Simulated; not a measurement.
# B4Tb2C4, PBE: a self-consistent calculation at fixed positions

Program: an electronic-structure code (development build), plane waves with its own PAW datasets. The cell is a known structure type with other elements put in, then strained and with its atoms displaced. It was generated, and needn't be a real material.

## Input

Lengths are in Å, energies in eV and positions fractional. Keys for the starting density, mixing and convergence are left out.

```yaml
crystal:
  lattice:
    - [5.277064, 0.030853, -0.047211]
    - [0.030853, 5.351601, 0.014681]
    - [-0.031042, 0.009653, 3.54007]
  atoms:
    - { symbol: B, position: [0.337909, 0.849485, 0.50928] }
    - { symbol: B, position: [0.130976, 0.365993, 0.500162] }
    - { symbol: B, position: [0.599345, 0.152364, 0.508781] }
    - { symbol: B, position: [0.892074, 0.630061, 0.528447] }
    - { symbol: Tb, position: [0.017016, 0.008322, 0.00424] }
    - { symbol: Tb, position: [0.514583, 0.500166, 0.992635] }
    - { symbol: C, position: [0.156514, 0.681153, 0.511159] }
    - { symbol: C, position: [0.351667, 0.193595, 0.516979] }
    - { symbol: C, position: [0.839799, 0.339343, 0.494123] }
    - { symbol: C, position: [0.645228, 0.828567, 0.534215] }
kpoints:
  mp_grid: { grid: [4, 4, 5], shift: [0.0, 0.0, 0.5] }
magnetization:
  spin_polarized: false
scf:
  occupations: { method: cold, width: 0.0315 }
  lower_state_search: "off"
hamiltonian:
  pseudopotentials: { kind: paw }
  xc: pbe
basis:
  ecutwfc: 420
```

## Result

- Free energy: -21505.4191 eV per cell, -2150.5419 eV per atom (its zero depends on the PAW datasets)
- Energy extrapolated to zero smearing: -21505.4174 eV per cell
- Valence electrons: 66
- k-points at the start of the run: 42
- Spin: not polarised

Electrons near each atom are the smooth valence density's integral over a sphere (radii in Å: B 1.15, Tb 1.40, C 1.06). The spheres may overlap, only waves up to 11 Å⁻¹ are summed, and the values aren't ionic charges.

| Atom | Electrons |
|---|---|
| B 1 | 4.00 |
| B 2 | 3.91 |
| B 3 | 4.02 |
| B 4 | 3.97 |
| Tb 5 | 17.03 |
| Tb 6 | 17.08 |
| C 7 | 4.69 |
| C 8 | 4.56 |
| C 9 | 4.31 |
| C 10 | 4.05 |

Long-wave Fourier components of the smooth valence density, as its integral over the cell times exp(-iG·r), in electrons:

| h k l | d, Å | Re | Im |
|---|---|---|---|
| 0 1 0 | 5.351 | -0.91 | -0.84 |
| 1 0 0 | 5.276 | -0.18 | -1.07 |
| 1 1 0 | 3.779 | 21.2 | -2.86 |
| 1 -1 0 | 3.735 | 20.5 | -2.94 |
| 0 0 1 | 3.540 | 8.19 | 1.77 |
| 1 0 -1 | 2.964 | 0.25 | 1.66 |
| 0 1 1 | 2.960 | -0.05 | -1.12 |
| 0 1 -1 | 2.945 | 1.22 | 0.09 |
| 1 0 1 | 2.916 | -0.10 | -0.72 |
| 0 2 0 | 2.676 | 14.8 | -0.45 |
| 2 0 0 | 2.638 | 17.6 | -4.27 |
| 1 1 -1 | 2.595 | 24.3 | -2.45 |
| 1 -1 -1 | 2.591 | 24.7 | -1.09 |
| 1 1 1 | 2.572 | 23.6 | -3.50 |

This state isn't known to be the ground state.
